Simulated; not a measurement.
# P2Rb2O8, a composed functional: a self-consistent calculation at fixed positions

Program: an electronic-structure code (development build), plane waves with its own PAW datasets. The cell is a known structure type with other elements put in, then strained and with its atoms displaced. It was generated, and needn't be a real material.

## Input

Lengths are in Å, energies in eV and positions fractional. Keys for the starting density, mixing and convergence are left out.

```yaml
crystal:
  lattice:
    - [2.8498, 4.25712, -0.039188]
    - [2.979258, -4.344314, 0.048199]
    - [-0.011811, 0.077143, -7.570591]
  atoms:
    - { symbol: P, position: [0.344312, 0.634793, 0.737662] }
    - { symbol: P, position: [0.682874, 0.338955, 0.263467] }
    - { symbol: Rb, position: [0.001605, 0.006356, 0.005333] }
    - { symbol: Rb, position: [0.011222, 0.013071, 0.494778] }
    - { symbol: O, position: [0.709374, 0.79067, 0.743722] }
    - { symbol: O, position: [0.270394, 0.225868, 0.249866] }
    - { symbol: O, position: [0.757347, 0.700075, 0.266677] }
    - { symbol: O, position: [0.234431, 0.278499, 0.748096] }
    - { symbol: O, position: [0.217836, 0.720715, 0.933215] }
    - { symbol: O, position: [0.763286, 0.263647, 0.426225] }
    - { symbol: O, position: [0.744073, 0.267742, 0.052643] }
    - { symbol: O, position: [0.248246, 0.765115, 0.572601] }
kpoints:
  mp_grid: { grid: [4, 4, 3], shift: [0.5, 0.0, 0.0] }
magnetization:
  spin_polarized: false
scf:
  occupations: { method: fermi_dirac, width: 0.0715 }
  lower_state_search: "off"
hamiltonian:
  pseudopotentials: { kind: paw }
  xc: { exchange: { b88: 0.87, rpw86: 0.13 }, correlation: pbe }
basis:
  ecutwfc: 420
```

## Result

- Free energy: -12628.8600 eV per cell, -1052.4050 eV per atom (its zero depends on the PAW datasets)
- Energy extrapolated to zero smearing: -12628.7389 eV per cell
- Valence electrons: 76
- k-points at the start of the run: 24
- Spin: not polarised

Electrons near each atom are the smooth valence density's integral over a sphere (radii in Å: P 1.39, Rb 1.40, O 0.95). The spheres may overlap, only waves up to 11 Å⁻¹ are summed, and the values aren't ionic charges.

| Atom | Electrons |
|---|---|
| P 1 | 6.90 |
| P 2 | 7.50 |
| Rb 3 | 7.71 |
| Rb 4 | 7.79 |
| O 5 | 5.55 |
| O 6 | 5.44 |
| O 7 | 5.51 |
| O 8 | 5.56 |
| O 9 | 5.55 |
| O 10 | 5.96 |
| O 11 | 5.58 |
| O 12 | 5.71 |

Long-wave Fourier components of the smooth valence density, as its integral over the cell times exp(-iG·r), in electrons:

| h k l | d, Å | Re | Im |
|---|---|---|---|
| 0 0 1 | 7.569 | -1.19 | -0.02 |
| 0 1 0 | 4.892 | 7.26 | -1.41 |
| 1 0 0 | 4.758 | 9.92 | -0.25 |
| 1 -1 0 | 4.299 | 8.26 | -0.13 |
| 0 1 -1 | 4.135 | 11.4 | -1.31 |
| 0 1 1 | 4.083 | -13.4 | 0.13 |
| 1 0 1 | 4.045 | 13.2 | -0.89 |
| 1 0 -1 | 4.012 | -12.0 | 0.70 |
| 0 0 2 | 3.785 | -0.20 | 1.26 |
| 1 -1 1 | 3.771 | -11.6 | -0.48 |
| 1 -1 -1 | 3.706 | 9.93 | 0.21 |
| 0 1 -2 | 3.014 | 8.67 | 0.75 |
| 1 0 2 | 2.975 | 9.12 | 1.43 |
| 0 1 2 | 2.974 | 10.4 | -1.87 |

This state isn't known to be the ground state.
